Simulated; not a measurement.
# Fe2Si2O6, BLYP: a self-consistent calculation at fixed positions

Program: an electronic-structure code (development build), plane waves with its own PAW datasets. The cell is a known structure type with other elements put in, at an estimated volume. It was generated, and needn't be a real material.

## Input

Lengths are in Å, energies in eV and positions fractional. Keys for the starting density, mixing and convergence are left out.

```yaml
crystal:
  lattice:
    - [4.82775179, 0.0, 0.0]
    - [-2.41387589, 4.18095715, 0.0]
    - [-2.41387589, 1.39365205, 4.75574119]
  atoms:
    - { symbol: Fe, position: [0.0, 0.0, 0.0] }
    - { symbol: Fe, position: [0.5, 0.5, 0.5] }
    - { symbol: Si, position: [0.25, 0.75, 0.75] }
    - { symbol: Si, position: [0.75, 0.25, 0.25] }
    - { symbol: O, position: [0.528, 0.75, 0.75] }
    - { symbol: O, position: [0.25, 0.028, 0.75] }
    - { symbol: O, position: [0.972, 0.472, 0.75] }
    - { symbol: O, position: [0.472, 0.25, 0.25] }
    - { symbol: O, position: [0.75, 0.972, 0.25] }
    - { symbol: O, position: [0.028, 0.528, 0.25] }
kpoints:
  mp_grid: { grid: [5, 5, 4], shift: [0.0, 0.0, 0.0] }
magnetization:
  spin_polarized: false
scf:
  occupations: { method: fermi_dirac, width: 0.0214 }
  lower_state_search: "off"
hamiltonian:
  pseudopotentials: { kind: paw }
  xc: blyp
basis:
  ecutwfc: 420
```

## Result

- Free energy: -13660.0434 eV per cell, -1366.0043 eV per atom (its zero depends on the PAW datasets)
- Energy extrapolated to zero smearing: -13660.0434 eV per cell
- Valence electrons: 76
- k-points at the start of the run: 33
- Spin: not polarised

Electrons near each atom are the smooth valence density's integral over a sphere (radii in Å: Fe 1.40, Si 1.40, O 0.95). The spheres may overlap, only waves up to 11 Å⁻¹ are summed, and the values aren't ionic charges.

| Atom | Electrons |
|---|---|
| Fe 1 | 15.59 |
| Fe 2 | 15.59 |
| Si 3 | 11.05 |
| Si 4 | 11.05 |
| O 5 | 6.09 |
| O 6 | 6.09 |
| O 7 | 6.09 |
| O 8 | 6.09 |
| O 9 | 6.09 |
| O 10 | 6.09 |

Long-wave Fourier components of the smooth valence density, as the integral over the cell of the density times exp(-iG·r), in electrons:

| h k l | d, Å | Re | Im |
|---|---|---|---|
| 1 0 -1 | 3.607 | 15.4 | 0.00 |
| 0 1 1 | 3.607 | 15.4 | 0.00 |
| 1 -1 0 | 3.607 | 15.4 | 0.00 |
| 0 1 -1 | 2.713 | 28.7 | 0.00 |
| 1 0 1 | 2.713 | 28.7 | 0.00 |
| 1 -1 -2 | 2.713 | 28.7 | 0.00 |
| 1 1 0 | 2.414 | 10.7 | 0.00 |
| 1 -2 -1 | 2.414 | 10.7 | 0.00 |
| 2 -1 -1 | 2.414 | 10.7 | 0.00 |
| 0 0 2 | 2.378 | -4.54 | 0.00 |
| 2 -1 -2 | 2.152 | 15.7 | 0.00 |
| 1 1 1 | 2.152 | 15.7 | 0.00 |
| 1 1 -1 | 2.152 | -15.7 | 0.00 |
| 1 -2 0 | 2.152 | 15.7 | 0.00 |

This state isn't known to be the ground state. Spin polarisation was switched off, and a magnetic state may lie much lower.
